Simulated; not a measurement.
# MnS, PBE with spin-orbit coupling: a self-consistent calculation at fixed positions

Program: an electronic-structure code (development build), plane waves with its own PAW datasets. The cell is strained, with displaced atoms. It was generated, and needn't be a real material.

## Input

Lengths are in Å, energies in eV and positions fractional. Keys for the starting density, mixing and convergence are left out.

```yaml
crystal:
  lattice:
    - [-0.050005, 2.626133, 2.739989]
    - [2.593647, 0.01154, 2.678444]
    - [2.587692, 2.558633, 0.017495]
  atoms:
    - { symbol: Mn, position: [0.054833, 0.01601, 0.957221], spin: 4.5, spin_axis: [-0.40178, 0.37505, 0.83541] }
    - { symbol: S, position: [0.488895, 0.510759, 0.543461] }
kpoints:
  mp_grid: { grid: [6, 6, 6], shift: [0.0, 0.0, 0.0] }
magnetization:
  noncollinear: true
  spin_orbit: true
scf:
  occupations: { method: fermi_dirac }
hamiltonian:
  pseudopotentials: { kind: paw_fr }
  xc: pbe
basis:
  ecutwfc: 420
```

## Result

- Free energy: -4801.8919 eV per cell, -2400.9459 eV per atom (its zero depends on the PAW datasets)
- Energy extrapolated to zero smearing: -4801.8772 eV per cell
- Valence electrons: 21
- k-points at the start of the run: 216
- Spin: spinor wavefunctions
- Total spin moment of the cell: about (-1.9, 1.8, 4.0) μB

Electrons near each atom are the smooth valence density's integral over a sphere (radii in Å: Mn 1.40, S 1.32). The spheres may overlap, only waves up to 11 Å⁻¹ are summed, and the values aren't ionic charges. The spin moments are the program's own, under a smooth weight round each atom that overlaps its neighbours', so an atom can show some of a neighbour's spin and they needn't add up to the total.

| Atom | Electrons | Spin moment (x, y, z), μB |
|---|---|---|
| Mn 1 | 13.96 | -1.61, 1.50, 3.35 |
| S 2 | 5.41 | -0.09, 0.09, 0.19 |

Long-wave Fourier components of the smooth valence density, as its integral over the cell times exp(-iG·r), in electrons:

| h k l | d, Å | Re | Im |
|---|---|---|---|
| 1 0 0 | 3.109 | 7.08 | -3.79 |
| 1 1 1 | 3.031 | 7.60 | -1.08 |
| 0 1 0 | 3.015 | 7.61 | -0.85 |
| 0 0 1 | 3.004 | 7.40 | 3.50 |
| 1 1 0 | 2.699 | 10.8 | -4.17 |
| 0 1 1 | 2.615 | 11.2 | 0.94 |
| 1 0 1 | 2.585 | 11.2 | -1.09 |
| 2 1 1 | 1.895 | 6.80 | -3.69 |
| 1 0 -1 | 1.893 | 6.40 | -3.94 |
| 1 2 1 | 1.863 | 7.27 | -2.10 |
| 1 -1 0 | 1.858 | 7.32 | -1.62 |
| 0 1 -1 | 1.840 | 6.95 | -2.41 |
| 1 1 2 | 1.819 | 7.20 | 0.40 |
| 2 1 0 | 1.641 | 4.13 | -4.31 |

This state isn't known to be the ground state.
